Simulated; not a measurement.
# Fe3Au, PBE: a self-consistent calculation at fixed positions

Program: an electronic-structure code (development build), plane waves with its own PAW datasets. The cell is a crystal's, with a point defect. It was generated, and needn't be a real material.

## Input

Lengths are in Å, energies in eV and positions fractional. Keys for the starting density, mixing and convergence are left out.

```yaml
crystal:
  lattice:
    - [3.961635, -0.015893, 0.053051]
    - [-0.015893, 3.801558, -0.003984]
    - [0.053051, -0.003984, 3.781966]
  atoms:
    - { symbol: Fe, position: [0.978405, 0.500231, 0.448906] }
    - { symbol: Fe, position: [0.50028, 0.967731, 0.506471] }
    - { symbol: Au, position: [0.470231, 0.530884, 0.005861] }
    - { symbol: Fe, position: [0.949908, 0.998515, 0.961212] }
kpoints:
  mp_grid: { grid: [5, 5, 5], shift: [0.0, 0.5, 0.0] }
magnetization:
  spin_polarized: false
scf:
  occupations: { method: fermi_dirac }
  lower_state_search: "off"
hamiltonian:
  pseudopotentials: { kind: paw }
  xc: pbe
basis:
  ecutwfc: 420
```

## Result

- Free energy: -26587.8531 eV per cell, -6646.9633 eV per atom (its zero depends on the PAW datasets)
- Energy extrapolated to zero smearing: -26587.6528 eV per cell
- Valence electrons: 67
- k-points at the start of the run: 63
- Spin: not polarised

Electrons near each atom are the smooth valence density's integral over a sphere (radii in Å: Fe 1.40, Au 1.40). The spheres may overlap, only waves up to 11 Å⁻¹ are summed, and the values aren't ionic charges.

| Atom | Electrons |
|---|---|
| Fe 1 | 15.58 |
| Fe 2 | 15.65 |
| Au 3 | 18.03 |
| Fe 4 | 15.58 |

Long-wave Fourier components of the smooth valence density, as its integral over the cell times exp(-iG·r), in electrons:

| h k l | d, Å | Re | Im |
|---|---|---|---|
| 1 0 0 | 3.960 | -1.67 | 3.20 |
| 0 1 0 | 3.801 | -1.03 | 5.41 |
| 0 0 1 | 3.781 | 1.29 | -0.94 |
| 1 0 1 | 2.773 | -0.38 | -1.13 |
| 1 -1 0 | 2.754 | -1.03 | 8.01 |
| 1 1 0 | 2.731 | -0.36 | -0.22 |
| 1 0 -1 | 2.698 | 0.57 | 0.81 |
| 0 1 -1 | 2.683 | -0.22 | -6.80 |
| 0 1 1 | 2.678 | -0.28 | 6.69 |
| 1 -1 1 | 2.248 | 33.1 | 9.52 |
| 1 1 1 | 2.233 | 33.5 | 10.1 |
| 1 -1 -1 | 2.205 | 34.5 | 0.70 |
| 1 1 -1 | 2.196 | 34.9 | 1.46 |
| 2 0 0 | 1.980 | 29.4 | 9.58 |

This state isn't known to be the ground state.
